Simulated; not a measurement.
# Gd2S4, PBE: a self-consistent calculation at fixed positions

Program: an electronic-structure code (development build), plane waves with its own PAW datasets. The cell is a known structure type with other elements put in, at an estimated volume. It was generated, and needn't be a real material.

## Input

Lengths are in Å, energies in eV and positions fractional. Keys for the starting density, mixing and convergence are left out.

```yaml
crystal:
  lattice:
    - [3.36924046, 0.0, 0.0]
    - [-1.68461972, 2.91785202, 0.0]
    - [0.0, 0.0, 13.30449509]
  atoms:
    - { symbol: Gd, position: [0.33333, 0.66667, 0.25], spin: 7.0 }
    - { symbol: Gd, position: [0.66666, 0.33333, 0.75], spin: 7.0 }
    - { symbol: S, position: [0.33333, 0.66667, 0.6211] }
    - { symbol: S, position: [0.66666, 0.33333, 0.1211] }
    - { symbol: S, position: [0.33333, 0.66667, 0.8789] }
    - { symbol: S, position: [0.66667, 0.33334, 0.3789] }
kpoints:
  mp_grid: { grid: [6, 6, 2], shift: [0.0, 0.0, 0.0] }
magnetization:
  spin_polarized: true
scf:
  occupations: { method: gaussian, width: 0.0367 }
hamiltonian:
  pseudopotentials: { kind: paw }
  xc: pbe
basis:
  ecutwfc: 420
```

## Result

- Free energy: -22277.1777 eV per cell, -3712.8629 eV per atom (its zero depends on the PAW datasets)
- Energy extrapolated to zero smearing: -22277.1752 eV per cell
- Valence electrons: 60
- k-points at the start of the run: 14
- Spin: collinear
- Total spin moment of the cell: about 12.0 μB

Electrons near each atom are the smooth valence density's integral over a sphere (radii in Å: Gd 1.40, S 1.32). The spheres may overlap, only waves up to 11 Å⁻¹ are summed, and the values aren't ionic charges. The spin moments are the program's own, from other spheres that don't overlap.

| Atom | Electrons | Spin moment, μB |
|---|---|---|
| Gd 1 | 16.15 | 6.75 |
| Gd 2 | 16.15 | 6.75 |
| S 3 | 5.34 | -0.36 |
| S 4 | 5.34 | -0.36 |
| S 5 | 5.34 | -0.36 |
| S 6 | 5.34 | -0.36 |

Long-wave Fourier components of the smooth valence density, as its integral over the cell times exp(-iG·r), in electrons:

| h k l | d, Å | Re | Im |
|---|---|---|---|
| 0 0 2 | 6.652 | -30.3 | 0.00 |
| 0 0 4 | 3.326 | 10.4 | 0.00 |
| 0 1 0 | 2.918 | -15.3 | 0.00 |
| 1 0 0 | 2.918 | -15.3 | 0.00 |
| 1 -1 0 | 2.918 | -15.3 | 0.00 |
| 0 1 1 | 2.850 | 11.4 | 0.00 |
| 0 1 -1 | 2.850 | -11.4 | 0.00 |
| 1 0 1 | 2.850 | -11.4 | 0.00 |
| 1 0 -1 | 2.850 | 11.4 | 0.00 |
| 1 -1 1 | 2.850 | 11.4 | 0.00 |
| 1 -1 -1 | 2.850 | -11.4 | 0.00 |
| 0 1 2 | 2.672 | 9.44 | 0.00 |
| 0 1 -2 | 2.672 | 9.44 | 0.00 |
| 1 0 2 | 2.672 | 9.44 | 0.00 |

This state isn't known to be the ground state.
